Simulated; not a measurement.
# Ru2O6Ca2, r2SCAN +U: a self-consistent calculation at fixed positions

Program: an electronic-structure code (development build), plane waves with its own PAW datasets. The cell is a known structure type with other elements put in, at an estimated volume. It was generated, and needn't be a real material.

## Input

Lengths are in Å, energies in eV and positions fractional. Keys for the starting density, mixing and convergence are left out.

```yaml
crystal:
  lattice:
    - [0.0, 4.00430922, 4.00430922]
    - [4.00430922, 0.0, 4.00430922]
    - [4.00430922, 4.00430922, 0.0]
  atoms:
    - { symbol: Ru, position: [0.0, 0.0, 0.0], spin: 4.0 }
    - { symbol: Ru, position: [0.5, 0.5, 0.5], spin: 4.0 }
    - { symbol: O, position: [0.75, 0.25, 0.25] }
    - { symbol: O, position: [0.25, 0.75, 0.75] }
    - { symbol: O, position: [0.25, 0.75, 0.25] }
    - { symbol: O, position: [0.75, 0.25, 0.75] }
    - { symbol: O, position: [0.25, 0.25, 0.75] }
    - { symbol: O, position: [0.75, 0.75, 0.25] }
    - { symbol: Ca, position: [0.25, 0.25, 0.25] }
    - { symbol: Ca, position: [0.75, 0.75, 0.75] }
kpoints:
  mp_grid: { grid: [4, 4, 4], shift: [0.0, 0.0, 0.0] }
magnetization:
  spin_polarized: true
scf:
  occupations: { method: fermi_dirac }
hamiltonian:
  pseudopotentials: { kind: paw }
  xc: r2scan
  hubbard:
    projectors: all-electron-ortho-atomic
    sites: [{ species: Ru, l: d, u_eff: 1.28 }]
basis:
  ecutwfc: 500
```

## Result

- Free energy: -18837.2796 eV per cell, -1883.7280 eV per atom (its zero depends on the PAW datasets)
- Energy extrapolated to zero smearing: -18837.2465 eV per cell
- Valence electrons: 88
- k-points at the start of the run: 8
- Spin: collinear
- Total spin moment of the cell: about 4.4 μB

Electrons near each atom are the smooth valence density's integral over a sphere (radii in Å: Ru 1.40, O 0.95, Ca 1.40). The spheres may overlap, only waves up to 11 Å⁻¹ are summed, and the values aren't ionic charges. The spin moments are the program's own, from other spheres that don't overlap.

| Atom | Electrons | Spin moment, μB |
|---|---|---|
| Ru 1 | 15.52 | 1.26 |
| Ru 2 | 15.52 | 1.26 |
| O 3 | 5.70 | 0.17 |
| O 4 | 5.70 | 0.17 |
| O 5 | 5.70 | 0.17 |
| O 6 | 5.70 | 0.17 |
| O 7 | 5.70 | 0.17 |
| O 8 | 5.70 | 0.17 |
| Ca 9 | 8.24 | 0.00 |
| Ca 10 | 8.24 | 0.00 |

Long-wave Fourier components of the smooth valence density, as the integral over the cell of the density times exp(-iG·r), in electrons:

| h k l | d, Å | Re | Im |
|---|---|---|---|
| 0 1 1 | 4.004 | 19.9 | 0.00 |
| 1 0 1 | 4.004 | 19.9 | 0.00 |
| 1 1 0 | 4.004 | 19.9 | 0.00 |
| 0 1 -1 | 2.832 | 19.7 | 0.00 |
| 1 0 -1 | 2.832 | 19.7 | 0.00 |
| 1 1 2 | 2.832 | 19.7 | 0.00 |
| 1 2 1 | 2.832 | 19.7 | 0.00 |
| 1 -1 0 | 2.832 | 19.7 | 0.00 |
| 2 1 1 | 2.832 | 19.7 | 0.00 |
| 0 0 2 | 2.312 | -16.0 | 0.00 |
| 0 2 0 | 2.312 | -16.0 | 0.00 |
| 2 0 0 | 2.312 | -16.0 | 0.00 |
| 2 2 2 | 2.312 | -16.0 | 0.00 |
| 0 2 2 | 2.002 | 36.7 | 0.00 |

This state isn't known to be the ground state.
